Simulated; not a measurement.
# CdBr2, PBE: a self-consistent calculation at fixed positions

Program: an electronic-structure code (development build), plane waves with its own PAW datasets. The cell is strained, with displaced atoms. It was generated, and needn't be a real material.

## Input

Lengths are in Å, energies in eV and positions fractional. Keys for the starting density, mixing and convergence are left out.

```yaml
crystal:
  lattice:
    - [2.114897, 3.431721, -0.137789]
    - [-1.927649, 3.323613, -0.040272]
    - [-0.216056, -2.413745, 6.228051]
  atoms:
    - { symbol: Cd, position: [0.965266, 0.964571, 0.979153] }
    - { symbol: Br, position: [0.293731, 0.227785, 0.779534] }
    - { symbol: Br, position: [0.800087, 0.701426, 0.241897] }
kpoints:
  mp_grid: { grid: [5, 5, 3], shift: [0.5, 0.0, 0.5] }
magnetization:
  spin_polarized: false
scf:
  occupations: { method: fermi_dirac }
  lower_state_search: "off"
hamiltonian:
  pseudopotentials: { kind: paw }
  xc: pbe
basis:
  ecutwfc: 420
```

## Result

- Free energy: -13822.8693 eV per cell, -4607.6231 eV per atom (its zero depends on the PAW datasets)
- Energy extrapolated to zero smearing: -13822.8693 eV per cell
- Valence electrons: 34
- k-points at the start of the run: 38
- Spin: not polarised

Electrons near each atom are the smooth valence density's integral over a sphere (radii in Å: Cd 1.40, Br 1.40). The spheres may overlap, only waves up to 11 Å⁻¹ are summed, and the values aren't ionic charges.

| Atom | Electrons |
|---|---|
| Cd 1 | 18.77 |
| Br 2 | 6.22 |
| Br 3 | 6.11 |

Long-wave Fourier components of the smooth valence density, as its integral over the cell times exp(-iG·r), in electrons:

| h k l | d, Å | Re | Im |
|---|---|---|---|
| 0 0 1 | 6.157 | 19.0 | 2.16 |
| 1 0 0 | 3.438 | 14.3 | 3.10 |
| 1 0 -1 | 3.387 | 7.60 | 2.86 |
| 1 1 -1 | 3.346 | 13.3 | 4.36 |
| 0 1 0 | 3.337 | 13.4 | 3.04 |
| 0 1 -1 | 3.164 | 7.79 | -0.54 |
| 1 1 0 | 3.116 | 6.33 | 6.34 |
| 0 0 2 | 3.079 | 7.50 | 4.33 |
| 1 1 -2 | 2.791 | 17.4 | 2.56 |
| 0 1 1 | 2.748 | 16.5 | 5.13 |
| 1 0 1 | 2.724 | 16.2 | 2.69 |
| 1 0 -2 | 2.649 | 11.1 | -0.33 |
| 0 1 -2 | 2.478 | 11.0 | -0.69 |
| 1 1 1 | 2.429 | 8.89 | 6.29 |

This state isn't known to be the ground state.
